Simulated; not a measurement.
# AgTi2S4, PBEsol: a self-consistent calculation at fixed positions

Program: an electronic-structure code (development build), plane waves with its own PAW datasets. The cell is a known structure type with other elements put in, at an estimated volume. It was generated, and needn't be a real material.

## Input

Lengths are in Å, energies in eV and positions fractional. Keys for the starting density, mixing and convergence are left out.

```yaml
crystal:
  lattice:
    - [0.0, 3.529012, 0.0]
    - [6.112368, 0.0, 0.0]
    - [-3.045475, 1.764506, -6.13392]
  atoms:
    - { symbol: Ag, position: [0.0, 0.0, 0.0] }
    - { symbol: Ti, position: [0.25, 0.75, 0.5] }
    - { symbol: Ti, position: [0.75, 0.25, 0.5] }
    - { symbol: S, position: [0.375, 0.95833, 0.25] }
    - { symbol: S, position: [0.625, 0.04167, 0.75] }
    - { symbol: S, position: [0.875, 0.45833, 0.25] }
    - { symbol: S, position: [0.125, 0.54167, 0.75] }
kpoints:
  mp_grid: { grid: [5, 4, 3], shift: [0.5, 0.5, 0.0] }
magnetization:
  spin_polarized: false
scf:
  occupations: { method: fermi_dirac }
  lower_state_search: "off"
hamiltonian:
  pseudopotentials: { kind: paw }
  xc: pbesol
basis:
  ecutwfc: 420
```

## Result

- Free energy: -16017.0004 eV per cell, -2288.1429 eV per atom (its zero depends on the PAW datasets)
- Energy extrapolated to zero smearing: -16016.9367 eV per cell
- Valence electrons: 67
- k-points at the start of the run: 30
- Spin: not polarised

Electrons near each atom are the smooth valence density's integral over a sphere (radii in Å: Ag 1.40, Ti 1.40, S 1.32). The spheres may overlap, only waves up to 11 Å⁻¹ are summed, and the values aren't ionic charges.

| Atom | Electrons |
|---|---|
| Ag 1 | 18.20 |
| Ti 2 | 10.79 |
| Ti 3 | 10.79 |
| S 4 | 5.38 |
| S 5 | 5.38 |
| S 6 | 5.30 |
| S 7 | 5.30 |

Long-wave Fourier components of the smooth valence density, as its integral over the cell times exp(-iG·r), in electrons:

| h k l | d, Å | Re | Im |
|---|---|---|---|
| 0 0 1 | 6.134 | -3.63 | 0.00 |
| 0 1 0 | 5.475 | 16.4 | 0.00 |
| 0 1 -1 | 5.467 | 16.5 | 0.00 |
| 0 1 1 | 3.401 | 13.6 | 0.00 |
| 0 1 -2 | 3.396 | 13.6 | 0.00 |
| 1 0 0 | 3.392 | 13.6 | 0.00 |
| 1 0 1 | 3.392 | 13.6 | 0.00 |
| 0 0 2 | 3.067 | 16.6 | 0.00 |
| 1 1 0 | 3.056 | 22.0 | 0.00 |
| 1 -1 1 | 3.056 | 22.0 | 0.00 |
| 0 2 -1 | 3.056 | 22.0 | 0.00 |
| 0 2 0 | 2.737 | 6.01 | 0.00 |
| 1 1 1 | 2.736 | -9.10 | 0.00 |
| 1 -1 0 | 2.736 | -9.10 | 0.00 |

This state isn't known to be the ground state.
